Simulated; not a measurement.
# Ce4Pd4Pb2, PBE: a self-consistent calculation at fixed positions

Program: an electronic-structure code (development build), plane waves with its own PAW datasets. The cell matches entry 1532871 of the Crystallography Open Database, at 1.035 times its volume per atom.

## Input

Lengths are in Å, energies in eV and positions fractional. Keys for the starting density, mixing and convergence are left out.

```yaml
crystal:
  lattice:
    - [8.002892, 0.0, 0.0]
    - [0.0, 8.002892, 0.0]
    - [0.0, 0.0, 3.911516]
  atoms:
    - { symbol: Ce, position: [0.1773, 0.6773, 0.5] }
    - { symbol: Ce, position: [0.3227, 0.1773, 0.5] }
    - { symbol: Ce, position: [0.8227, 0.3227, 0.5] }
    - { symbol: Ce, position: [0.6773, 0.8227, 0.5] }
    - { symbol: Pd, position: [0.376, 0.876, 0.0] }
    - { symbol: Pd, position: [0.124, 0.376, 0.0] }
    - { symbol: Pd, position: [0.624, 0.124, 0.0] }
    - { symbol: Pd, position: [0.876, 0.624, 0.0] }
    - { symbol: Pb, position: [0.0, 0.0, 0.0] }
    - { symbol: Pb, position: [0.5, 0.5, 0.0] }
kpoints:
  mp_grid: { grid: [3, 3, 5], shift: [0.5, 0.5, 0.5] }
magnetization:
  spin_polarized: false
scf:
  occupations: { method: fermi_dirac }
  lower_state_search: "off"
hamiltonian:
  pseudopotentials: { kind: paw }
  xc: pbe
basis:
  ecutwfc: 420
```

## Result

- Free energy: -78014.1542 eV per cell, -7801.4154 eV per atom (its zero depends on the PAW datasets)
- Energy extrapolated to zero smearing: -78013.6969 eV per cell
- Valence electrons: 148
- k-points at the start of the run: 9
- Spin: not polarised

Electrons near each atom are the smooth valence density's integral over a sphere (radii in Å: Ce 1.40, Pd 1.40, Pb 1.40). The spheres may overlap, only waves up to 11 Å⁻¹ are summed, and the values aren't ionic charges.

| Atom | Electrons |
|---|---|
| Ce 1 | 9.30 |
| Ce 2 | 9.30 |
| Ce 3 | 9.30 |
| Ce 4 | 9.30 |
| Pd 5 | 17.29 |
| Pd 6 | 17.29 |
| Pd 7 | 17.29 |
| Pd 8 | 17.29 |
| Pb 9 | 12.06 |
| Pb 10 | 12.06 |

Long-wave Fourier components of the smooth valence density, as its integral over the cell times exp(-iG·r), in electrons:

| h k l | d, Å | Re | Im |
|---|---|---|---|
| 1 1 0 | 5.659 | -16.0 | 0.00 |
| 1 -1 0 | 5.659 | -16.0 | 0.00 |
| 0 2 0 | 4.001 | 3.49 | 0.00 |
| 2 0 0 | 4.001 | 3.49 | 0.00 |
| 0 0 1 | 3.912 | 48.1 | 0.00 |
| 1 2 0 | 3.579 | 20.3 | 0.00 |
| 1 -2 0 | 3.579 | -20.3 | 0.00 |
| 2 1 0 | 3.579 | -20.3 | 0.00 |
| 2 -1 0 | 3.579 | 20.3 | 0.00 |
| 1 1 1 | 3.218 | -4.84 | 0.00 |
| 1 1 -1 | 3.218 | -4.84 | 0.00 |
| 1 -1 1 | 3.218 | -4.84 | 0.00 |
| 1 -1 -1 | 3.218 | -4.84 | 0.00 |
| 2 2 0 | 2.829 | 20.2 | 0.00 |

This state isn't known to be the ground state.
